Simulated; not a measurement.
# Te8Mo6Sr, PBE: a self-consistent calculation at fixed positions

Program: an electronic-structure code (development build), plane waves with its own PAW datasets. The cell is a known structure type with other elements put in, then strained and with its atoms displaced. It was generated, and needn't be a real material.

## Input

Lengths are in Å, energies in eV and positions fractional. Keys for the starting density, mixing and convergence are left out.

```yaml
crystal:
  lattice:
    - [4.999099, 2.905593, 4.158985]
    - [-5.082231, 2.931266, 4.240714]
    - [-0.019332, -5.893765, 4.239167]
  atoms:
    - { symbol: Te, position: [0.2477, 0.246057, 0.24821] }
    - { symbol: Te, position: [0.754457, 0.756961, 0.74754] }
    - { symbol: Mo, position: [0.221626, 0.417591, 0.564186] }
    - { symbol: Mo, position: [0.569231, 0.227166, 0.414859] }
    - { symbol: Mo, position: [0.416862, 0.556776, 0.225658] }
    - { symbol: Mo, position: [0.762381, 0.587496, 0.44252] }
    - { symbol: Mo, position: [0.437681, 0.776598, 0.577871] }
    - { symbol: Mo, position: [0.580119, 0.439419, 0.777571] }
    - { symbol: Te, position: [0.392568, 0.132215, 0.741113] }
    - { symbol: Te, position: [0.734813, 0.387657, 0.120568] }
    - { symbol: Te, position: [0.125733, 0.747655, 0.379378] }
    - { symbol: Te, position: [0.61312, 0.871647, 0.25842] }
    - { symbol: Te, position: [0.260413, 0.620965, 0.87287] }
    - { symbol: Te, position: [0.882259, 0.253117, 0.620527] }
    - { symbol: Sr, position: [0.002053, 0.001161, 0.002593] }
kpoints:
  mp_grid: { grid: [3, 3, 3], shift: [0.5, 0.5, 0.0] }
magnetization:
  spin_polarized: false
scf:
  occupations: { method: fermi_dirac }
  lower_state_search: "off"
hamiltonian:
  pseudopotentials: { kind: paw }
  xc: pbe
basis:
  ecutwfc: 420
```

## Result

- Free energy: -89124.0452 eV per cell, -5941.6030 eV per atom (its zero depends on the PAW datasets)
- Energy extrapolated to zero smearing: -89123.9144 eV per cell
- Valence electrons: 222
- k-points at the start of the run: 14
- Spin: not polarised

Electrons near each atom are the smooth valence density's integral over a sphere (radii in Å: Te 1.40, Mo 1.40, Sr 1.40). The spheres may overlap, only waves up to 11 Å⁻¹ are summed, and the values aren't ionic charges.

| Atom | Electrons |
|---|---|
| Te 1 | 14.39 |
| Te 2 | 14.40 |
| Mo 3 | 12.71 |
| Mo 4 | 12.72 |
| Mo 5 | 12.77 |
| Mo 6 | 12.75 |
| Mo 7 | 12.76 |
| Mo 8 | 12.75 |
| Te 9 | 14.29 |
| Te 10 | 14.30 |
| Te 11 | 14.26 |
| Te 12 | 14.30 |
| Te 13 | 14.28 |
| Te 14 | 14.26 |
| Sr 15 | 8.03 |

Long-wave Fourier components of the smooth valence density, as its integral over the cell times exp(-iG·r), in electrons:

| h k l | d, Å | Re | Im |
|---|---|---|---|
| 0 0 1 | 7.259 | -34.6 | 0.22 |
| 0 1 0 | 7.237 | -33.9 | 0.29 |
| 1 0 0 | 7.122 | -36.1 | 0.17 |
| 0 1 1 | 5.164 | 4.23 | -1.31 |
| 1 1 0 | 5.113 | 6.10 | 0.14 |
| 1 0 1 | 5.103 | 3.43 | 0.77 |
| 0 1 -1 | 5.087 | 4.36 | -0.59 |
| 1 0 -1 | 5.064 | 7.06 | -1.29 |
| 1 -1 0 | 5.040 | 8.63 | 0.46 |
| 1 1 1 | 4.212 | 21.1 | -0.08 |
| 1 -1 -1 | 4.150 | 13.4 | -0.97 |
| 1 1 -1 | 4.149 | 15.4 | 1.47 |
| 1 -1 1 | 4.130 | 10.8 | -2.57 |
| 0 0 2 | 3.630 | -30.9 | -0.58 |

This state isn't known to be the ground state.
